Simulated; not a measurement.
# TbNi, PBE +U: a self-consistent calculation at fixed positions

Program: an electronic-structure code (development build), plane waves with its own PAW datasets. The cell is a known structure type with other elements put in, at an estimated volume. It was generated, and needn't be a real material.

## Input

Lengths are in Å, energies in eV and positions fractional. Keys for the starting density, mixing and convergence are left out.

```yaml
crystal:
  lattice:
    - [3.48251034, 0.0, 0.0]
    - [0.0, 3.48251034, 0.0]
    - [0.0, 0.0, 3.48251034]
  atoms:
    - { symbol: Tb, position: [0.5, 0.5, 0.5] }
    - { symbol: Ni, position: [0.0, 0.0, 0.0] }
kpoints:
  mp_grid: { grid: [5, 5, 5], shift: [0.0, 0.0, 0.0] }
magnetization:
  spin_polarized: true
scf:
  occupations: { method: fermi_dirac, width: 0.0231 }
hamiltonian:
  pseudopotentials: { kind: paw }
  xc: pbe
  hubbard:
    projectors: all-electron-ortho-atomic
    sites:
      - { species: Ni, l: d, u_eff: 6.92 }
      - { species: Tb, l: f, u_eff: 2.03 }
basis:
  ecutwfc: 420
```

## Result

- Free energy: -15781.2911 eV per cell, -7890.6456 eV per atom (its zero depends on the PAW datasets)
- Energy extrapolated to zero smearing: -15781.2899 eV per cell
- Valence electrons: 37
- k-points at the start of the run: 63 (the crystal's symmetry wasn't imposed)
- Spin: collinear
- Total spin moment of the cell: about 5.4 μB

Electrons near each atom are the smooth valence density's integral over a sphere (radii in Å: Tb 1.40, Ni 1.38). The spheres may overlap, only waves up to 11 Å⁻¹ are summed, and the values aren't ionic charges. The spin moments are the program's own, from other spheres that don't overlap.

| Atom | Electrons | Spin moment, μB |
|---|---|---|
| Tb 1 | 16.68 | 6.11 |
| Ni 2 | 17.39 | -0.96 |

Long-wave Fourier components of the smooth valence density, as the integral over the cell of the density times exp(-iG·r), in electrons:

| h k l | d, Å | Re | Im |
|---|---|---|---|
| 0 0 1 | 3.482 | 1.85 | 0.00 |
| 0 1 0 | 3.482 | 1.80 | 0.00 |
| 1 0 0 | 3.482 | 1.80 | 0.00 |
| 0 1 1 | 2.462 | 21.8 | 0.00 |
| 0 1 -1 | 2.462 | 21.8 | 0.00 |
| 1 0 1 | 2.462 | 21.8 | 0.00 |
| 1 0 -1 | 2.462 | 21.8 | 0.00 |
| 1 1 0 | 2.462 | 21.8 | 0.00 |
| 1 -1 0 | 2.462 | 21.8 | 0.00 |
| 1 1 1 | 2.011 | 2.81 | 0.00 |
| 1 1 -1 | 2.011 | 2.81 | 0.00 |
| 1 -1 1 | 2.011 | 2.79 | 0.00 |
| 1 -1 -1 | 2.011 | 2.79 | 0.00 |
| 0 0 2 | 1.741 | 15.6 | 0.00 |

This state isn't known to be the ground state. An open f shell has many self-consistent states, and a run often ends in a higher one.
